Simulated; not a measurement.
# BiCl2, r2SCAN: a self-consistent calculation at fixed positions

Program: an electronic-structure code (development build), plane waves with its own PAW datasets. The system is an isolated atom, molecule or cluster in a periodic box.

## Input

Lengths are in Å, energies in eV and positions fractional. Keys for the starting density, mixing and convergence are left out.

```yaml
crystal:
  lattice:
    - [12.322368, 0.0, 0.0]
    - [0.0, 12.322368, 0.0]
    - [0.0, 0.0, 12.322368]
  atoms:
    - { symbol: Bi, position: [0.5, 0.5, 0.5] }
    - { symbol: Cl, position: [0.5, 0.5, 0.708297014] }
    - { symbol: Cl, position: [0.5, 0.5, 0.291702986] }
kpoints:
  mp_grid: { grid: [1, 1, 1], shift: [0.0, 0.0, 0.0] }
magnetization:
  spin_polarized: true
scf:
  occupations: { method: fermi_dirac }
hamiltonian:
  pseudopotentials: { kind: paw }
  xc: r2scan
basis:
  ecutwfc: 500
```

## Result

- Free energy: -14578.4350 eV per cell, -4859.4783 eV per atom (its zero depends on the PAW datasets)
- Energy extrapolated to zero smearing: -14578.3657 eV per cell
- Valence electrons: 29
- k-points at the start of the run: 1
- Spin: collinear
- Total spin moment of the cell: about 1.0 μB

Electrons near each atom are the smooth valence density's integral over a sphere (radii in Å: Bi 1.40, Cl 1.28). The spheres may overlap, only waves up to 11 Å⁻¹ are summed, and the values aren't ionic charges. The spin moments are the program's own, from other spheres that don't overlap.

| Atom | Electrons | Spin moment, μB |
|---|---|---|
| Bi 1 | 12.58 | 0.25 |
| Cl 2 | 6.15 | 0.01 |
| Cl 3 | 6.15 | 0.01 |

Long-wave Fourier components of the smooth valence density, as its integral over the cell times exp(-iG·r), in electrons:

| h k l | d, Å | Re | Im |
|---|---|---|---|
| 0 0 1 | 12.322 | -17.4 | 0.00 |
| 0 1 0 | 12.322 | -27.8 | 0.00 |
| 1 0 0 | 12.322 | -27.8 | 0.00 |
| 0 1 1 | 8.713 | 16.7 | 0.00 |
| 0 1 -1 | 8.713 | 16.7 | 0.00 |
| 1 0 1 | 8.713 | 16.7 | 0.00 |
| 1 0 -1 | 8.713 | 16.7 | 0.00 |
| 1 1 0 | 8.713 | 26.6 | 0.00 |
| 1 -1 0 | 8.713 | 26.6 | 0.00 |
| 1 1 1 | 7.114 | -16.0 | 0.00 |
| 1 1 -1 | 7.114 | -16.0 | 0.00 |
| 1 -1 1 | 7.114 | -16.0 | 0.00 |
| 1 -1 -1 | 7.114 | -16.0 | 0.00 |
| 0 0 2 | 6.161 | 1.55 | 0.00 |

This state isn't known to be the ground state.
